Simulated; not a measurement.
# BiCl, a composed functional: a self-consistent calculation at fixed positions

Program: an electronic-structure code (development build), plane waves with its own PAW datasets. The cell is a known structure type with other elements put in, at an estimated volume. It was generated, and needn't be a real material.

## Input

Lengths are in Å, energies in eV and positions fractional. Keys for the starting density, mixing and convergence are left out.

```yaml
crystal:
  lattice:
    - [3.954074, 0.0, 0.0]
    - [0.0, 3.954074, 0.0]
    - [0.0, 0.0, 3.954074]
  atoms:
    - { symbol: Bi, position: [0.0, 0.0, 0.0] }
    - { symbol: Cl, position: [0.5, 0.5, 0.5] }
kpoints:
  mp_grid: { grid: [5, 5, 5], shift: [0.5, 0.5, 0.5] }
magnetization:
  spin_polarized: false
scf:
  occupations: { method: fermi_dirac }
  lower_state_search: "off"
hamiltonian:
  pseudopotentials: { kind: paw }
  xc: { exchange: r2scan, correlation: pbe }
basis:
  ecutwfc: 500
```

## Result

- Free energy: -13492.6690 eV per cell, -6746.3345 eV per atom (its zero depends on the PAW datasets)
- Energy extrapolated to zero smearing: -13492.6331 eV per cell
- Valence electrons: 22
- k-points at the start of the run: 10
- Spin: not polarised

Electrons near each atom are the smooth valence density's integral over a sphere (radii in Å: Bi 1.40, Cl 1.28). The spheres may overlap, only waves up to 11 Å⁻¹ are summed, and the values aren't ionic charges.

| Atom | Electrons |
|---|---|
| Bi 1 | 12.48 |
| Cl 2 | 6.12 |

Long-wave Fourier components of the smooth valence density, as its integral over the cell times exp(-iG·r), in electrons:

| h k l | d, Å | Re | Im |
|---|---|---|---|
| 0 0 1 | 3.954 | 5.15 | 0.00 |
| 0 1 0 | 3.954 | 5.15 | 0.00 |
| 1 0 0 | 3.954 | 5.15 | 0.00 |
| 0 1 1 | 2.796 | 10.4 | 0.00 |
| 0 1 -1 | 2.796 | 10.4 | 0.00 |
| 1 0 1 | 2.796 | 10.4 | 0.00 |
| 1 0 -1 | 2.796 | 10.4 | 0.00 |
| 1 1 0 | 2.796 | 10.4 | 0.00 |
| 1 -1 0 | 2.796 | 10.4 | 0.00 |
| 1 1 1 | 2.283 | 3.53 | 0.00 |
| 1 1 -1 | 2.283 | 3.53 | 0.00 |
| 1 -1 1 | 2.283 | 3.53 | 0.00 |
| 1 -1 -1 | 2.283 | 3.53 | 0.00 |
| 0 0 2 | 1.977 | 5.68 | 0.00 |

This state isn't known to be the ground state.
